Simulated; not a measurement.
# Pr2O4, PBE +U: a self-consistent calculation at fixed positions

Program: an electronic-structure code (development build), plane waves with its own PAW datasets. The cell is a known structure type with other elements put in, at an estimated volume. It was generated, and needn't be a real material.

## Input

Lengths are in Å, energies in eV and positions fractional. Keys for the starting density, mixing and convergence are left out.

```yaml
crystal:
  lattice:
    - [2.6760437, 2.6760437, 0.0]
    - [-2.6760437, 2.6760437, 0.0]
    - [0.0, 0.0, 5.35208741]
  atoms:
    - { symbol: Pr, position: [0.0, 0.0, 0.0], spin: 1.0 }
    - { symbol: Pr, position: [0.5, 0.5, 0.5], spin: -1.0 }
    - { symbol: O, position: [0.5, 0.0, 0.25] }
    - { symbol: O, position: [0.0, 0.5, 0.75] }
    - { symbol: O, position: [0.5, 0.0, 0.75] }
    - { symbol: O, position: [0.0, 0.5, 0.25] }
kpoints:
  mp_grid: { grid: [5, 5, 4], shift: [0.0, 0.0, 0.0] }
magnetization:
  spin_polarized: true
scf:
  occupations: { method: fermi_dirac }
hamiltonian:
  pseudopotentials: { kind: paw }
  xc: pbe
  hubbard:
    projectors: all-electron-ortho-atomic
    sites: [{ species: Pr, l: f, u_eff: 4.04 }]
basis:
  ecutwfc: 420
```

## Result

- Free energy: -16144.5600 eV per cell, -2690.7600 eV per atom (its zero depends on the PAW datasets)
- Energy extrapolated to zero smearing: -16144.5597 eV per cell
- Valence electrons: 50
- k-points at the start of the run: 51 (the crystal's symmetry wasn't imposed)
- Spin: collinear
- Total spin moment of the cell: about 0.0 μB

Electrons near each atom are the smooth valence density's integral over a sphere (radii in Å: Pr 1.40, O 0.95). The spheres may overlap, only waves up to 11 Å⁻¹ are summed, and the values aren't ionic charges. The spin moments are the program's own, from other spheres that don't overlap.

| Atom | Electrons | Spin moment, μB |
|---|---|---|
| Pr 1 | 10.53 | 1.05 |
| Pr 2 | 10.53 | -1.05 |
| O 3 | 5.72 | 0.00 |
| O 4 | 5.72 | 0.00 |
| O 5 | 5.72 | 0.00 |
| O 6 | 5.72 | 0.00 |

Long-wave Fourier components of the smooth valence density, as its integral over the cell times exp(-iG·r), in electrons:

| h k l | d, Å | Re | Im |
|---|---|---|---|
| 0 1 1 | 3.090 | 11.5 | 0.00 |
| 0 1 -1 | 3.090 | 11.5 | 0.00 |
| 1 0 1 | 3.090 | 11.5 | 0.00 |
| 1 0 -1 | 3.090 | 11.5 | 0.00 |
| 0 0 2 | 2.676 | -7.63 | 0.00 |
| 1 1 0 | 2.676 | -7.65 | 0.00 |
| 1 -1 0 | 2.676 | -7.65 | 0.00 |
| 1 1 2 | 1.892 | 14.9 | 0.00 |
| 1 1 -2 | 1.892 | 14.9 | 0.00 |
| 1 -1 2 | 1.892 | 14.9 | 0.00 |
| 1 -1 -2 | 1.892 | 14.9 | 0.00 |
| 0 2 0 | 1.892 | 14.9 | 0.00 |
| 2 0 0 | 1.892 | 14.9 | 0.00 |
| 1 2 0 | 1.692 | 0.04 | 0.00 |

This state isn't known to be the ground state. An open f shell has many self-consistent states, and a run often ends in a higher one.
